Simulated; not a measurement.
# FeO3Ba, LDA +U with spin-orbit coupling: a self-consistent calculation at fixed positions

Program: an electronic-structure code (development build), plane waves with its own PAW datasets. The cell is strained, with displaced atoms. It was generated, and needn't be a real material.

## Input

Lengths are in Å, energies in eV and positions fractional. Keys for the starting density, mixing and convergence are left out.

```yaml
crystal:
  lattice:
    - [4.078056, -0.019238, -0.001268]
    - [-0.019238, 4.076614, 0.014]
    - [-0.001268, 0.014, 4.058142]
  atoms:
    - { symbol: Fe, position: [0.47667, 0.553153, 0.46284], spin: 4, spin_axis: [-0.58296, -0.44438, -0.68021] }
    - { symbol: O, position: [0.527361, 0.45488, 0.980922] }
    - { symbol: O, position: [0.963553, 0.456888, 0.508328] }
    - { symbol: O, position: [0.526274, 0.031765, 0.467284] }
    - { symbol: Ba, position: [0.024262, 0.009075, 0.023693] }
kpoints:
  mp_grid: { grid: [5, 5, 5], shift: [0.0, 0.0, 0.0] }
magnetization:
  noncollinear: true
  spin_orbit: true
scf:
  occupations: { method: methfessel_paxton, width: 0.0106 }
hamiltonian:
  pseudopotentials: { kind: paw_fr }
  xc: lda
  hubbard:
    projectors: all-electron-ortho-atomic
    sites: [{ species: Fe, l: d, u_eff: 3.49 }]
basis:
  ecutwfc: 420
```

## Result

- Free energy: -11868.8830 eV per cell, -2373.7766 eV per atom (its zero depends on the PAW datasets)
- Energy extrapolated to zero smearing: -11868.8830 eV per cell
- Valence electrons: 44
- k-points at the start of the run: 125
- Spin: spinor wavefunctions
- Total spin moment of the cell: about (-3.9, -0.7, -0.9) μB

Electrons near each atom are the smooth valence density's integral over a sphere (radii in Å: Fe 1.40, O 0.95, Ba 1.40). The spheres may overlap, only waves up to 11 Å⁻¹ are summed, and the values aren't ionic charges. The spin moments are the program's own, under a smooth weight round each atom that overlaps its neighbours', so an atom can show some of a neighbour's spin and they needn't add up to the total.

| Atom | Electrons | Spin moment (x, y, z), μB |
|---|---|---|
| Fe 1 | 15.62 | -3.43, -0.58, -0.77 |
| O 2 | 5.53 | -0.22, -0.04, -0.05 |
| O 3 | 5.53 | -0.21, -0.04, -0.05 |
| O 4 | 5.55 | -0.29, -0.05, -0.07 |
| Ba 5 | 7.41 | -0.01, 0.00, 0.00 |

Eigenvalues of the Hubbard occupation matrices (spin and orbital together):

- Fe 1 3d: 0.16 0.18 0.20 0.29 0.30 0.92 0.93 0.99 0.99 1.00

Long-wave Fourier components of the smooth valence density, as its integral over the cell times exp(-iG·r), in electrons:

| h k l | d, Å | Re | Im |
|---|---|---|---|
| 1 0 0 | 4.078 | -12.5 | 0.23 |
| 0 1 0 | 4.076 | -11.6 | 0.04 |
| 0 0 1 | 4.058 | -12.2 | -3.92 |
| 1 -1 0 | 2.897 | 8.07 | 2.89 |
| 0 1 1 | 2.886 | 9.85 | -2.56 |
| 1 0 -1 | 2.877 | 9.71 | -2.49 |
| 1 0 1 | 2.876 | 8.83 | 2.75 |
| 1 1 0 | 2.869 | 10.2 | -2.75 |
| 0 1 -1 | 2.866 | 8.11 | -3.21 |
| 1 -1 -1 | 2.364 | 2.95 | -4.84 |
| 1 -1 1 | 2.352 | 5.20 | -7.43 |
| 1 1 1 | 2.348 | 2.63 | 0.74 |
| 1 1 -1 | 2.338 | 2.93 | 3.72 |
| 2 0 0 | 2.039 | 17.6 | 1.51 |

This state isn't known to be the ground state.
